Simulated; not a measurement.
# C6S12, a composed functional: a self-consistent calculation at fixed positions

Program: an electronic-structure code (development build), plane waves with its own PAW datasets. The cell is a slab in vacuum. It was generated, and needn't be a real material.

## Input

Lengths are in Å, energies in eV and positions fractional. Keys for the starting density, mixing and convergence are left out.

```yaml
crystal:
  lattice:
    - [5.66326, 0.0, 0.0]
    - [-2.77402, -9.617856, 0.0]
    - [0.0, 0.0, 21.691754]
  atoms:
    - { symbol: C, position: [0.891843, 0.531693, 0.038853] }
    - { symbol: C, position: [0.45679, 0.642198, 0.176377] }
    - { symbol: C, position: [0.011464, 0.757572, 0.313361] }
    - { symbol: C, position: [0.189355, 0.09526, 0.103496] }
    - { symbol: C, position: [0.722778, 0.188419, 0.24734] }
    - { symbol: C, position: [0.27792, 0.294271, 0.376209] }
    - { symbol: S, position: [0.569129, 0.200407, 0.096501] }
    - { symbol: S, position: [0.100414, 0.315058, 0.228067] }
    - { symbol: S, position: [0.656803, 0.424788, 0.364549] }
    - { symbol: S, position: [0.629539, 0.643968, 0.015198] }
    - { symbol: S, position: [0.176135, 0.749172, 0.157787] }
    - { symbol: S, position: [0.777695, 0.865085, 0.296961] }
    - { symbol: S, position: [0.825021, 0.973119, 0.120826] }
    - { symbol: S, position: [0.377212, 0.079814, 0.263973] }
    - { symbol: S, position: [0.939142, 0.213698, 0.398713] }
    - { symbol: S, position: [0.109549, 0.404384, 0.049564] }
    - { symbol: S, position: [0.691511, 0.533044, 0.20231] }
    - { symbol: S, position: [0.254128, 0.6455, 0.335811] }
kpoints:
  mp_grid: { grid: [4, 2, 1], shift: [0.5, 0.0, 0.0] }
magnetization:
  spin_polarized: false
scf:
  occupations: { method: gaussian, width: 0.2842 }
  lower_state_search: "off"
hamiltonian:
  pseudopotentials: { kind: paw }
  xc: { exchange: { rpbe: 0.3, pbe: 0.7 }, correlation: pbe }
basis:
  ecutwfc: 420
```

## Result

- Free energy: -12307.2049 eV per cell, -683.7336 eV per atom (its zero depends on the PAW datasets)
- Energy extrapolated to zero smearing: -12307.1478 eV per cell
- Valence electrons: 96
- k-points at the start of the run: 4
- Spin: not polarised

Electrons near each atom are the smooth valence density's integral over a sphere (radii in Å: C 1.06, S 1.32). The spheres may overlap, only waves up to 11 Å⁻¹ are summed, and the values aren't ionic charges.

| Atom | Electrons |
|---|---|
| C 1 | 3.07 |
| C 2 | 3.07 |
| C 3 | 3.17 |
| C 4 | 3.05 |
| C 5 | 3.09 |
| C 6 | 3.14 |
| S 7 | 4.85 |
| S 8 | 4.82 |
| S 9 | 4.83 |
| S 10 | 4.83 |
| S 11 | 4.83 |
| S 12 | 4.98 |
| S 13 | 4.85 |
| S 14 | 4.94 |
| S 15 | 5.00 |
| S 16 | 4.91 |
| S 17 | 4.91 |
| S 18 | 4.89 |

Long-wave Fourier components of the smooth valence density, as its integral over the cell times exp(-iG·r), in electrons:

| h k l | d, Å | Re | Im |
|---|---|---|---|
| 0 0 1 | 21.692 | 16.9 | -67.9 |
| 0 0 2 | 10.846 | -16.1 | -7.12 |
| 0 1 0 | 9.618 | -9.39 | -5.30 |
| 0 1 1 | 8.792 | -6.36 | 6.57 |
| 0 1 -1 | 8.792 | 0.02 | 2.28 |
| 0 0 3 | 7.231 | 12.0 | -9.85 |
| 0 1 2 | 7.196 | -4.29 | -6.99 |
| 0 1 -2 | 7.196 | -9.44 | 0.82 |
| 0 1 3 | 5.779 | -16.7 | 4.16 |
| 0 1 -3 | 5.779 | -0.31 | -1.97 |
| 1 0 0 | 5.441 | 4.31 | 4.06 |
| 1 -1 0 | 5.424 | 3.08 | 0.93 |
| 0 0 4 | 5.423 | -6.45 | -11.8 |
| 1 0 1 | 5.278 | -0.05 | 0.62 |

This state isn't known to be the ground state.
